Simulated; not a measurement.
# O6Cr2, PBE: a self-consistent calculation at fixed positions

Program: an electronic-structure code (development build), plane waves with its own PAW datasets. The cell is strained, with displaced atoms. It was generated, and needn't be a real material.

## Input

Lengths are in Å, energies in eV and positions fractional. Keys for the starting density, mixing and convergence are left out.

```yaml
crystal:
  lattice:
    - [2.37601386, 4.12895503, -0.05362518]
    - [2.32875684, -4.10250723, 0.09275925]
    - [-0.04692983, 0.09824539, -5.58849607]
  atoms:
    - { symbol: O, position: [0.13921326, 0.45473034, 0.76001436] }
    - { symbol: O, position: [0.44833375, 0.14210964, 0.2473356] }
    - { symbol: Cr, position: [0.89024171, 0.09189236, 0.75179323] }
    - { symbol: Cr, position: [0.10220356, 0.90185435, 0.25071892] }
    - { symbol: O, position: [0.88783293, 0.87926873, 0.99399423] }
    - { symbol: O, position: [0.87429134, 0.87952546, 0.49125318] }
    - { symbol: O, position: [0.66615172, 0.21311171, 0.74611144] }
    - { symbol: O, position: [0.22052407, 0.6609637, 0.24332944] }
kpoints:
  mp_grid: { grid: [5, 5, 3], shift: [0.0, 0.0, 0.0] }
magnetization:
  spin_polarized: false
scf:
  occupations: { method: fermi_dirac }
  lower_state_search: "off"
hamiltonian:
  pseudopotentials: { kind: paw }
  xc: pbe
basis:
  ecutwfc: 420
```

## Result

- Free energy: -10153.4901 eV per cell, -1269.1863 eV per atom (its zero depends on the PAW datasets)
- Energy extrapolated to zero smearing: -10153.4900 eV per cell
- Valence electrons: 64
- k-points at the start of the run: 38
- Spin: not polarised

Electrons near each atom are the smooth valence density's integral over a sphere (radii in Å: O 0.95, Cr 1.40). The spheres may overlap, only waves up to 11 Å⁻¹ are summed, and the values aren't ionic charges.

| Atom | Electrons |
|---|---|
| O 1 | 5.81 |
| O 2 | 5.94 |
| Cr 3 | 17.93 |
| Cr 4 | 17.93 |
| O 5 | 5.79 |
| O 6 | 5.84 |
| O 7 | 5.96 |
| O 8 | 5.83 |

Long-wave Fourier components of the smooth valence density, as its integral over the cell times exp(-iG·r), in electrons:

| h k l | d, Å | Re | Im |
|---|---|---|---|
| 0 0 1 | 5.585 | 0.64 | -0.11 |
| 1 -1 0 | 4.114 | 3.37 | 0.22 |
| 1 0 0 | 4.105 | 21.2 | 1.21 |
| 0 1 0 | 4.063 | 21.9 | 1.38 |
| 1 -1 1 | 3.370 | -24.5 | -0.48 |
| 0 1 -1 | 3.337 | -17.6 | 3.78 |
| 1 0 1 | 3.312 | -17.9 | 3.14 |
| 1 0 -1 | 3.303 | 19.0 | -4.63 |
| 1 -1 -1 | 3.257 | 23.7 | 0.55 |
| 0 1 1 | 3.236 | 16.7 | -3.61 |
| 0 0 2 | 2.793 | -25.8 | 0.91 |
| 2 -1 0 | 2.381 | 4.95 | 12.8 |
| 1 -2 0 | 2.357 | 6.17 | -13.1 |
| 1 1 0 | 2.352 | 15.0 | 16.9 |

This state isn't known to be the ground state.
